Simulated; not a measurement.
# NdPb3, PBE: a self-consistent calculation at fixed positions

Program: an electronic-structure code (development build), plane waves with its own PAW datasets. The cell is strained, with displaced atoms. It was generated, and needn't be a real material.

## Input

Lengths are in Å, energies in eV and positions fractional. Keys for the starting density, mixing and convergence are left out.

```yaml
crystal:
  lattice:
    - [4.66473, -0.027485, -0.053918]
    - [-0.027485, 4.760067, 0.065874]
    - [-0.053918, 0.065874, 4.667838]
  atoms:
    - { symbol: Nd, position: [0.010021, 0.001836, 0.993604] }
    - { symbol: Pb, position: [0.991577, 0.50409, 0.49658] }
    - { symbol: Pb, position: [0.499104, 0.014248, 0.506339] }
    - { symbol: Pb, position: [0.49346, 0.506922, 0.999465] }
kpoints:
  mp_grid: { grid: [4, 4, 4], shift: [0.5, 0.5, 0.0] }
magnetization:
  spin_polarized: false
scf:
  occupations: { method: fermi_dirac }
  lower_state_search: "off"
hamiltonian:
  pseudopotentials: { kind: paw }
  xc: pbe
basis:
  ecutwfc: 420
```

## Result

- Free energy: -43049.9555 eV per cell, -10762.4889 eV per atom (its zero depends on the PAW datasets)
- Energy extrapolated to zero smearing: -43049.6823 eV per cell
- Valence electrons: 56
- k-points at the start of the run: 32
- Spin: not polarised

Electrons near each atom are the smooth valence density's integral over a sphere (radii in Å: Nd 1.40, Pb 1.40). The spheres may overlap, only waves up to 11 Å⁻¹ are summed, and the values aren't ionic charges.

| Atom | Electrons |
|---|---|
| Nd 1 | 11.62 |
| Pb 2 | 12.14 |
| Pb 3 | 12.15 |
| Pb 4 | 12.14 |

Long-wave Fourier components of the smooth valence density, as the integral over the cell of the density times exp(-iG·r), in electrons:

| h k l | d, Å | Re | Im |
|---|---|---|---|
| 0 1 0 | 4.758 | -0.64 | -0.33 |
| 0 0 1 | 4.666 | -0.63 | 0.63 |
| 1 0 0 | 4.664 | -0.66 | -0.56 |
| 0 1 1 | 3.379 | -0.86 | 1.61 |
| 1 -1 0 | 3.349 | -0.92 | -1.13 |
| 1 0 -1 | 3.337 | -0.99 | -0.97 |
| 1 1 0 | 3.312 | -0.96 | -0.10 |
| 0 1 -1 | 3.286 | -0.99 | 0.03 |
| 1 0 1 | 3.261 | -0.97 | -1.41 |
| 1 -1 -1 | 2.768 | 26.3 | 1.32 |
| 1 1 1 | 2.705 | 25.5 | -0.68 |
| 1 1 -1 | 2.697 | 25.4 | -0.94 |
| 1 -1 1 | 2.676 | 25.2 | 1.53 |
| 0 2 0 | 2.379 | 21.3 | -1.89 |

This state isn't known to be the ground state. Spin polarisation was switched off, and a magnetic state may lie much lower.
